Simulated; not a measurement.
# Fe2, PBE: a self-consistent calculation at fixed positions

Program: an electronic-structure code (development build), plane waves with its own PAW datasets. The cell is a known structure type with other elements put in, at an estimated volume. It was generated, and needn't be a real material.

## Input

Lengths are in Å, energies in eV and positions fractional. Keys for the starting density, mixing and convergence are left out.

```yaml
crystal:
  lattice:
    - [2.49628896, -0.11749168, 0.14989484]
    - [-0.00494004, 2.46573593, -0.03012911]
    - [-0.02613956, -0.04177603, 3.63363659]
  atoms:
    - { symbol: Fe, position: [0.050139049, 0.999405687, 0.015983059], spin: 3.49, spin_axis: [0.93319, -0.34904, -0.08562] }
    - { symbol: Fe, position: [0.465854859, 0.502193065, 0.506838931], spin: 3.49, spin_axis: [0.02264, -0.00477, -0.99973] }
kpoints:
  mp_grid: { grid: [7, 7, 5], shift: [0.0, 0.0, 0.0] }
magnetization:
  noncollinear: true
  spin_orbit: false
scf:
  occupations: { method: fermi_dirac }
hamiltonian:
  pseudopotentials: { kind: paw }
  xc: pbe
basis:
  ecutwfc: 420
```

## Result

The moments were held by a constraint that the input above leaves out: spin_locking {"lock_directions": true}.

- Free energy: -8960.6829 eV per cell, -4480.3414 eV per atom (its zero depends on the PAW datasets)
- Energy extrapolated to zero smearing: -8960.6397 eV per cell
- Valence electrons: 32
- k-points at the start of the run: 123
- Spin: spinor wavefunctions
- Total spin moment of the cell: about (1.6, -0.6, -1.9) μB

Electrons near each atom are the smooth valence density's integral over a sphere (radii in Å: Fe 1.40). The spheres may overlap, only waves up to 11 Å⁻¹ are summed, and the values aren't ionic charges. The spin moments are the program's own, under a smooth weight round each atom that overlaps its neighbours', so an atom can show some of a neighbour's spin and they needn't add up to the total.

| Atom | Electrons | Spin moment (x, y, z), μB |
|---|---|---|
| Fe 1 | 16.12 | 1.57, -0.59, -0.17 |
| Fe 2 | 16.12 | 0.06, -0.02, -1.68 |

Long-wave Fourier components of the smooth valence density, as its integral over the cell times exp(-iG·r), in electrons:

| h k l | d, Å | Re | Im |
|---|---|---|---|
| 0 0 1 | 3.628 | -0.05 | -0.72 |
| 1 0 0 | 2.497 | -0.27 | -5.32 |
| 0 1 0 | 2.462 | 0.00 | 0.17 |
| 1 0 1 | 2.109 | 16.7 | -2.04 |
| 0 1 -1 | 2.058 | 17.1 | 1.14 |
| 0 1 1 | 2.018 | 16.7 | -1.29 |
| 1 0 -1 | 2.009 | 16.3 | 0.35 |
| 0 0 2 | 1.814 | 14.9 | -2.15 |
| 1 -1 0 | 1.797 | 14.3 | -0.65 |
| 1 1 0 | 1.712 | 13.6 | -0.75 |
| 1 -1 1 | 1.646 | -0.47 | -3.96 |
| 1 -1 -1 | 1.578 | 0.08 | -3.06 |
| 1 1 1 | 1.561 | -0.44 | -3.48 |
| 1 1 -1 | 1.536 | 0.05 | -2.76 |
